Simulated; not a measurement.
# Cu2Sn2O6, r2SCAN: a self-consistent calculation at fixed positions

Program: an electronic-structure code (development build), plane waves with its own PAW datasets. The cell is a known structure type with other elements put in, at an estimated volume. It was generated, and needn't be a real material.

## Input

Lengths are in Å, energies in eV and positions fractional. Keys for the starting density, mixing and convergence are left out.

```yaml
crystal:
  lattice:
    - [5.3290584, 0.0, 0.0]
    - [-2.66452869, 4.61510628, 0.0]
    - [-2.66452869, 1.5383691, 5.07388027]
  atoms:
    - { symbol: Cu, position: [0.36388, 0.63612, 0.09164] }
    - { symbol: Cu, position: [0.63612, 0.36388, 0.90836] }
    - { symbol: Sn, position: [0.15687, 0.84313, 0.47061] }
    - { symbol: Sn, position: [0.84313, 0.15687, 0.52939] }
    - { symbol: O, position: [0.5599, 0.796, 0.7221] }
    - { symbol: O, position: [0.204, 0.0418, 0.7221] }
    - { symbol: O, position: [0.9582, 0.4401, 0.7221] }
    - { symbol: O, position: [0.4401, 0.204, 0.2779] }
    - { symbol: O, position: [0.796, 0.9582, 0.2779] }
    - { symbol: O, position: [0.0418, 0.5599, 0.2779] }
kpoints:
  mp_grid: { grid: [4, 4, 4], shift: [0.0, 0.0, 0.5] }
magnetization:
  spin_polarized: false
scf:
  occupations: { method: fermi_dirac, width: 0.0374 }
  lower_state_search: "off"
hamiltonian:
  pseudopotentials: { kind: paw }
  xc: r2scan
basis:
  ecutwfc: 500
```

## Result

- Free energy: -28745.9111 eV per cell, -2874.5911 eV per atom (its zero depends on the PAW datasets)
- Energy extrapolated to zero smearing: -28745.8694 eV per cell
- Valence electrons: 102
- k-points at the start of the run: 12
- Spin: not polarised

Electrons near each atom are the smooth valence density's integral over a sphere (radii in Å: Cu 1.40, Sn 1.40, O 0.95). The spheres may overlap, only waves up to 11 Å⁻¹ are summed, and the values aren't ionic charges.

| Atom | Electrons |
|---|---|
| Cu 1 | 17.96 |
| Cu 2 | 17.96 |
| Sn 3 | 13.02 |
| Sn 4 | 13.02 |
| O 5 | 5.73 |
| O 6 | 5.73 |
| O 7 | 5.73 |
| O 8 | 5.73 |
| O 9 | 5.73 |
| O 10 | 5.73 |

Long-wave Fourier components of the smooth valence density, as its integral over the cell times exp(-iG·r), in electrons:

| h k l | d, Å | Re | Im |
|---|---|---|---|
| 0 0 1 | 5.074 | 1.05 | 0.00 |
| 0 1 0 | 4.417 | -6.72 | 0.00 |
| 1 0 0 | 4.417 | -6.72 | 0.00 |
| 1 -1 -1 | 4.417 | -6.72 | 0.00 |
| 1 0 -1 | 3.946 | -15.9 | 0.00 |
| 0 1 1 | 3.946 | -15.9 | 0.00 |
| 1 -1 0 | 3.946 | -15.9 | 0.00 |
| 0 1 -1 | 2.936 | -36.1 | 0.00 |
| 1 0 1 | 2.936 | -36.1 | 0.00 |
| 1 -1 -2 | 2.936 | -36.1 | 0.00 |
| 1 1 0 | 2.664 | 30.4 | 0.00 |
| 1 -2 -1 | 2.664 | 30.4 | 0.00 |
| 2 -1 -1 | 2.664 | 30.4 | 0.00 |
| 1 0 -2 | 2.541 | 12.8 | 0.00 |

This state isn't known to be the ground state.
